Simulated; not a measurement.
# Y6Ga6Mg6, PBEsol: a self-consistent calculation at fixed positions

Program: an electronic-structure code (development build), plane waves with its own PAW datasets. The cell is strained, with displaced atoms. It was generated, and needn't be a real material.

## Input

Lengths are in Å, energies in eV and positions fractional. Keys for the starting density, mixing and convergence are left out.

```yaml
crystal:
  lattice:
    - [3.541464, 6.243922, -0.007179]
    - [-3.538157, 6.242012, -0.002524]
    - [-0.005662, -0.006814, 8.711665]
  atoms:
    - { symbol: "Y", position: [0.557047, 0.455507, 0.23007] }
    - { symbol: "Y", position: [0.561568, 0.419254, 0.748903] }
    - { symbol: "Y", position: [0.407964, 0.009672, 0.253142] }
    - { symbol: "Y", position: [0.426099, 0.005613, 0.764244] }
    - { symbol: "Y", position: [0.011881, 0.567501, 0.225909] }
    - { symbol: "Y", position: [0.992952, 0.592279, 0.743277] }
    - { symbol: Ga, position: [0.323055, 0.362502, 0.004568] }
    - { symbol: Ga, position: [0.337904, 0.372916, 0.493087] }
    - { symbol: Ga, position: [0.644964, 0.684377, 0.005695] }
    - { symbol: Ga, position: [0.67692, 0.695423, 0.510804] }
    - { symbol: Ga, position: [0.021564, 0.999908, 0.243398] }
    - { symbol: Ga, position: [0.99586, 0.007316, 0.74011] }
    - { symbol: Mg, position: [0.250978, 0.770766, 0.006787] }
    - { symbol: Mg, position: [0.232611, 0.775959, 0.485376] }
    - { symbol: Mg, position: [0.758176, 0.990643, 0.988822] }
    - { symbol: Mg, position: [0.729546, 0.002916, 0.498389] }
    - { symbol: Mg, position: [0.011987, 0.231305, 0.985181] }
    - { symbol: Mg, position: [0.007492, 0.225574, 0.520245] }
kpoints:
  mp_grid: { grid: [3, 3, 2], shift: [0.5, 0.0, 0.0] }
magnetization:
  spin_polarized: false
scf:
  occupations: { method: cold, width: 0.055 }
  lower_state_search: "off"
hamiltonian:
  pseudopotentials: { kind: paw }
  xc: pbesol
basis:
  ecutwfc: 420
```

## Result

- Free energy: -56709.6469 eV per cell, -3150.5359 eV per atom (its zero depends on the PAW datasets)
- Energy extrapolated to zero smearing: -56709.6467 eV per cell
- Valence electrons: 204
- k-points at the start of the run: 10
- Spin: not polarised

Electrons near each atom are the smooth valence density's integral over a sphere (radii in Å: Y 1.40, Ga 1.40, Mg 1.40). The spheres may overlap, only waves up to 11 Å⁻¹ are summed, and the values aren't ionic charges.

| Atom | Electrons |
|---|---|
| Y 1 | 8.90 |
| Y 2 | 8.88 |
| Y 3 | 8.93 |
| Y 4 | 8.91 |
| Y 5 | 8.90 |
| Y 6 | 8.89 |
| Ga 7 | 12.28 |
| Ga 8 | 12.19 |
| Ga 9 | 12.27 |
| Ga 10 | 12.19 |
| Ga 11 | 12.19 |
| Ga 12 | 12.23 |
| Mg 13 | 9.23 |
| Mg 14 | 9.15 |
| Mg 15 | 9.05 |
| Mg 16 | 9.13 |
| Mg 17 | 9.07 |
| Mg 18 | 9.07 |

Long-wave Fourier components of the smooth valence density, as its integral over the cell times exp(-iG·r), in electrons:

| h k l | d, Å | Re | Im |
|---|---|---|---|
| 0 0 1 | 8.712 | 2.73 | 1.00 |
| 1 1 0 | 6.243 | 6.52 | 0.99 |
| 1 0 0 | 6.160 | 3.39 | -5.84 |
| 0 1 0 | 6.157 | 7.76 | 5.25 |
| 1 1 -1 | 5.078 | 2.11 | -1.89 |
| 1 1 1 | 5.071 | -1.17 | -4.30 |
| 1 0 -1 | 5.034 | 5.29 | -4.02 |
| 0 1 1 | 5.029 | 0.69 | 2.14 |
| 0 1 -1 | 5.027 | -5.17 | -2.22 |
| 1 0 1 | 5.025 | -7.71 | -0.14 |
| 0 0 2 | 4.356 | 26.7 | -5.80 |
| 2 1 0 | 3.589 | 27.4 | -18.5 |
| 1 2 0 | 3.587 | 28.8 | -9.02 |
| 1 1 -2 | 3.575 | -10.9 | 3.62 |

This state isn't known to be the ground state.
